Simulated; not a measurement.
# Zr3Ge, r2SCAN: a self-consistent calculation at fixed positions

Program: an electronic-structure code (development build), plane waves with its own PAW datasets. The cell is a known structure type with other elements put in, at an estimated volume. It was generated, and needn't be a real material.

## Input

Lengths are in Å, energies in eV and positions fractional. Keys for the starting density, mixing and convergence are left out.

```yaml
crystal:
  lattice:
    - [3.962019, 0.0, 0.0]
    - [0.0, 3.962019, 0.0]
    - [0.0, 0.0, 3.962019]
  atoms:
    - { symbol: Zr, position: [0.0, 0.5, 0.5] }
    - { symbol: Zr, position: [0.5, 0.0, 0.5] }
    - { symbol: Zr, position: [0.5, 0.5, 0.0] }
    - { symbol: Ge, position: [0.0, 0.0, 0.0] }
kpoints:
  mp_grid: { grid: [5, 5, 5], shift: [0.0, 0.0, 0.0] }
magnetization:
  spin_polarized: false
scf:
  occupations: { method: cold, width: 0.0206 }
  lower_state_search: "off"
hamiltonian:
  pseudopotentials: { kind: paw }
  xc: r2scan
basis:
  ecutwfc: 500
```

## Result

- Free energy: -16887.1591 eV per cell, -4221.7898 eV per atom (its zero depends on the PAW datasets)
- Energy extrapolated to zero smearing: -16887.1587 eV per cell
- Valence electrons: 50
- k-points at the start of the run: 10
- Spin: not polarised

Electrons near each atom are the smooth valence density's integral over a sphere (radii in Å: Zr 1.40, Ge 1.40). The spheres may overlap, only waves up to 11 Å⁻¹ are summed, and the values aren't ionic charges.

| Atom | Electrons |
|---|---|
| Zr 1 | 10.71 |
| Zr 2 | 10.71 |
| Zr 3 | 10.71 |
| Ge 4 | 13.60 |

Long-wave Fourier components of the smooth valence density, as the integral over the cell of the density times exp(-iG·r), in electrons:

| h k l | d, Å | Re | Im |
|---|---|---|---|
| 0 0 1 | 3.962 | 3.23 | 0.00 |
| 0 1 0 | 3.962 | 3.23 | 0.00 |
| 1 0 0 | 3.962 | 3.23 | 0.00 |
| 0 1 1 | 2.802 | 3.91 | 0.00 |
| 0 1 -1 | 2.802 | 3.91 | 0.00 |
| 1 0 1 | 2.802 | 3.91 | 0.00 |
| 1 0 -1 | 2.802 | 3.91 | 0.00 |
| 1 1 0 | 2.802 | 3.91 | 0.00 |
| 1 -1 0 | 2.802 | 3.91 | 0.00 |
| 1 1 1 | 2.288 | 20.3 | 0.00 |
| 1 1 -1 | 2.288 | 20.3 | 0.00 |
| 1 -1 1 | 2.288 | 20.3 | 0.00 |
| 1 -1 -1 | 2.288 | 20.3 | 0.00 |
| 0 0 2 | 1.981 | 16.4 | 0.00 |

This state isn't known to be the ground state.
